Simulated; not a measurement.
# Mn2O4, PBE: a self-consistent calculation at fixed positions

Program: an electronic-structure code (development build), plane waves with its own PAW datasets. The cell is a known structure type with other elements put in, at an estimated volume. It was generated, and needn't be a real material.

## Input

Lengths are in Å, energies in eV and positions fractional. Keys for the starting density, mixing and convergence are left out.

```yaml
crystal:
  lattice:
    - [4.48891784, 0.0, 0.0]
    - [0.0, 4.48891784, 0.0]
    - [0.0, 0.0, 2.95079767]
  atoms:
    - { symbol: Mn, position: [0.0, 0.0, 0.0], spin: 3.0 }
    - { symbol: Mn, position: [0.5, 0.5, 0.5], spin: -3.0 }
    - { symbol: O, position: [0.304, 0.304, 0.0] }
    - { symbol: O, position: [0.696, 0.696, 0.0] }
    - { symbol: O, position: [0.804, 0.196, 0.5] }
    - { symbol: O, position: [0.196, 0.804, 0.5] }
kpoints:
  mp_grid: { grid: [4, 4, 6], shift: [0.5, 0.5, 0.0] }
magnetization:
  spin_polarized: true
scf:
  occupations: { method: fermi_dirac, width: 0.0244 }
hamiltonian:
  pseudopotentials: { kind: paw }
  xc: pbe
basis:
  ecutwfc: 420
```

## Result

- Free energy: -10067.4939 eV per cell, -1677.9156 eV per atom (its zero depends on the PAW datasets)
- Energy extrapolated to zero smearing: -10067.4925 eV per cell
- Valence electrons: 54
- k-points at the start of the run: 24
- Spin: collinear
- Total spin moment of the cell: about 0.0 μB

Electrons near each atom are the smooth valence density's integral over a sphere (radii in Å: Mn 1.40, O 0.95). The spheres may overlap, only waves up to 11 Å⁻¹ are summed, and the values aren't ionic charges. The spin moments are the program's own, from other spheres that don't overlap.

| Atom | Electrons | Spin moment, μB |
|---|---|---|
| Mn 1 | 15.46 | 2.32 |
| Mn 2 | 15.46 | -2.32 |
| O 3 | 5.67 | -0.04 |
| O 4 | 5.67 | -0.04 |
| O 5 | 5.67 | 0.04 |
| O 6 | 5.67 | 0.04 |

Long-wave Fourier components of the smooth valence density, as its integral over the cell times exp(-iG·r), in electrons:

| h k l | d, Å | Re | Im |
|---|---|---|---|
| 1 1 0 | 3.174 | 22.9 | 0.00 |
| 1 -1 0 | 3.174 | 22.9 | 0.00 |
| 0 1 1 | 2.466 | 12.8 | 0.00 |
| 0 1 -1 | 2.466 | 12.8 | 0.00 |
| 1 0 1 | 2.466 | 12.8 | 0.00 |
| 1 0 -1 | 2.466 | 12.8 | 0.00 |
| 0 2 0 | 2.244 | 5.88 | 0.00 |
| 2 0 0 | 2.244 | 5.88 | 0.00 |
| 1 1 1 | 2.161 | -11.8 | 0.00 |
| 1 1 -1 | 2.161 | -11.8 | 0.00 |
| 1 -1 1 | 2.161 | 11.8 | 0.00 |
| 1 -1 -1 | 2.161 | 11.8 | 0.00 |
| 1 2 0 | 2.007 | 7.16 | 0.00 |
| 1 -2 0 | 2.007 | -7.16 | 0.00 |

This state isn't known to be the ground state.
